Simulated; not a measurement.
# PtCoF6, r2SCAN +U: a self-consistent calculation at fixed positions

Program: an electronic-structure code (development build), plane waves with its own PAW datasets. The cell is strained, with displaced atoms. It was generated, and needn't be a real material.

## Input

Lengths are in Å, energies in eV and positions fractional. Keys for the starting density, mixing and convergence are left out.

```yaml
crystal:
  lattice:
    - [4.82641, -0.010045, 0.039675]
    - [-2.421904, 4.114277, -0.073587]
    - [0.042327, -2.796641, 4.560424]
  atoms:
    - { symbol: Pt, position: [0.963419, 0.983983, 0.992443] }
    - { symbol: Co, position: [0.508352, 0.981444, 0.489245] }
    - { symbol: F, position: [0.216072, 0.842873, 0.758936] }
    - { symbol: F, position: [0.898696, 0.099517, 0.696425] }
    - { symbol: F, position: [0.689704, 0.560395, 0.787885] }
    - { symbol: F, position: [0.754615, 0.055921, 0.222859] }
    - { symbol: F, position: [0.11152, 0.881543, 0.200475] }
    - { symbol: F, position: [0.34651, 0.467927, 0.217845] }
kpoints:
  mp_grid: { grid: [5, 5, 4], shift: [0.0, 0.5, 0.0] }
magnetization:
  spin_polarized: true
scf:
  occupations: { method: cold, width: 0.0651 }
hamiltonian:
  pseudopotentials: { kind: paw }
  xc: r2scan
  hubbard:
    projectors: all-electron-ortho-atomic
    sites: [{ species: Co, l: d, u_eff: 3.73 }]
basis:
  ecutwfc: 500
```

## Result

- Free energy: -22513.8038 eV per cell, -2814.2255 eV per atom (its zero depends on the PAW datasets)
- Energy extrapolated to zero smearing: -22513.8038 eV per cell
- Valence electrons: 77
- k-points at the start of the run: 51
- Spin: collinear
- Total spin moment of the cell: about 3.0 μB

Electrons near each atom are the smooth valence density's integral over a sphere (radii in Å: Pt 1.40, Co 1.39, F 0.96). The spheres may overlap, only waves up to 11 Å⁻¹ are summed, and the values aren't ionic charges. The spin moments are the program's own, from other spheres that don't overlap.

| Atom | Electrons | Spin moment, μB |
|---|---|---|
| Pt 1 | 21.18 | 0.02 |
| Co 2 | 16.81 | 2.54 |
| F 3 | 6.84 | 0.02 |
| F 4 | 6.81 | 0.04 |
| F 5 | 7.42 | 0.01 |
| F 6 | 7.21 | 0.02 |
| F 7 | 6.98 | 0.01 |
| F 8 | 6.93 | 0.04 |

Eigenvalues of the Hubbard occupation matrices (spin up; spin down):

- Co 2 3d: 0.99 0.99 1.00 1.00 1.00; 0.04 0.08 0.09 1.00 1.00

Long-wave Fourier components of the smooth valence density, as the integral over the cell of the density times exp(-iG·r), in electrons:

| h k l | d, Å | Re | Im |
|---|---|---|---|
| 0 0 1 | 4.523 | 3.48 | -0.29 |
| 1 0 0 | 3.973 | 4.09 | 4.05 |
| 0 1 -1 | 3.960 | 0.65 | 4.08 |
| 1 -1 0 | 3.955 | 4.17 | 5.02 |
| 1 -1 1 | 3.595 | 33.1 | -3.93 |
| 1 0 -1 | 3.541 | 29.1 | -3.27 |
| 0 1 0 | 3.475 | 31.4 | 7.08 |
| 0 1 -2 | 2.649 | 18.5 | 2.31 |
| 1 0 1 | 2.629 | 14.8 | 3.67 |
| 1 -1 -1 | 2.597 | 15.1 | -3.27 |
| 2 -1 0 | 2.413 | 8.67 | 1.82 |
| 1 -2 1 | 2.386 | 6.59 | -4.51 |
| 1 1 -1 | 2.378 | 4.75 | 1.90 |
| 1 -1 2 | 2.303 | -1.09 | 0.75 |

This state isn't known to be the ground state.
